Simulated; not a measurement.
# Cr6Ir2Sr2Ga2H2Si2, PBE: a self-consistent calculation at fixed positions

Program: an electronic-structure code (development build), plane waves with its own PAW datasets. The cell is a stack of two films. It was generated, and needn't be a real material.

## Input

Lengths are in Å, energies in eV and positions fractional. Keys for the starting density, mixing and convergence are left out.

```yaml
crystal:
  lattice:
    - [4.427614, 0.00236, 0.008227]
    - [0.002577, 4.831373, -0.001734]
    - [0.023841, -0.004602, 12.78168]
  atoms:
    - { symbol: Cr, position: [0.158284, 0.257457, 0.136671] }
    - { symbol: Cr, position: [0.924088, 0.746032, 0.226455] }
    - { symbol: Cr, position: [0.172084, 0.238805, 0.324423] }
    - { symbol: Cr, position: [0.416999, 0.748714, 0.23916] }
    - { symbol: Cr, position: [0.6728, 0.50523, 0.041735] }
    - { symbol: Cr, position: [0.623642, 0.016247, 0.048418] }
    - { symbol: Ir, position: [0.171625, 0.742572, 0.049162] }
    - { symbol: Ir, position: [0.662727, 0.22815, 0.239223] }
    - { symbol: Sr, position: [0.964397, 0.26651, 0.543125] }
    - { symbol: Sr, position: [0.425413, 0.274158, 0.828712] }
    - { symbol: Ga, position: [0.402388, 0.719276, 0.455891] }
    - { symbol: Ga, position: [0.96445, 0.696249, 0.727971] }
    - { symbol: H, position: [0.450785, 0.382065, 0.450545] }
    - { symbol: H, position: [0.980454, 0.349972, 0.727151] }
    - { symbol: Si, position: [0.459559, 0.816892, 0.646338] }
    - { symbol: Si, position: [0.950943, 0.823275, 0.915716] }
kpoints:
  mp_grid: { grid: [4, 4, 2], shift: [0.5, 0.5, 0.5] }
magnetization:
  spin_polarized: false
scf:
  occupations: { method: fermi_dirac }
  lower_state_search: "off"
hamiltonian:
  pseudopotentials: { kind: paw }
  xc: pbe
basis:
  ecutwfc: 420
```

## Result

- Free energy: -60091.1780 eV per cell, -3755.6986 eV per atom (its zero depends on the PAW datasets)
- Energy extrapolated to zero smearing: -60090.9259 eV per cell
- Valence electrons: 174
- k-points at the start of the run: 16
- Spin: not polarised

Electrons near each atom are the smooth valence density's integral over a sphere (radii in Å: Cr 1.40, Ir 1.40, Sr 1.40, Ga 1.40, H 0.66, Si 1.40). The spheres may overlap, only waves up to 11 Å⁻¹ are summed, and the values aren't ionic charges.

| Atom | Electrons |
|---|---|
| Cr 1 | 13.63 |
| Cr 2 | 13.79 |
| Cr 3 | 13.48 |
| Cr 4 | 13.78 |
| Cr 5 | 13.68 |
| Cr 6 | 13.79 |
| Ir 7 | 16.61 |
| Ir 8 | 16.17 |
| Sr 9 | 8.07 |
| Sr 10 | 8.07 |
| Ga 11 | 12.05 |
| Ga 12 | 12.26 |
| H 13 | 0.67 |
| H 14 | 0.68 |
| Si 15 | 3.28 |
| Si 16 | 4.26 |

Long-wave Fourier components of the smooth valence density, as its integral over the cell times exp(-iG·r), in electrons:

| h k l | d, Å | Re | Im |
|---|---|---|---|
| 0 0 1 | 12.782 | 30.1 | -53.2 |
| 0 0 2 | 6.391 | -13.6 | -26.5 |
| 0 1 0 | 4.831 | -5.47 | 9.93 |
| 0 1 -1 | 4.520 | 9.41 | 8.98 |
| 0 1 1 | 4.518 | -4.98 | -1.22 |
| 1 0 0 | 4.428 | -0.14 | -7.77 |
| 0 0 3 | 4.261 | 2.84 | -9.29 |
| 1 0 1 | 4.189 | -8.98 | 18.4 |
| 1 0 -1 | 4.179 | 2.88 | 1.01 |
| 0 1 -2 | 3.855 | -7.92 | 6.34 |
| 0 1 2 | 3.853 | 6.08 | 5.98 |
| 1 0 2 | 3.646 | -3.17 | -11.7 |
| 1 0 -2 | 3.633 | -21.9 | 9.17 |
| 1 1 0 | 3.266 | -0.43 | 2.29 |

This state isn't known to be the ground state.
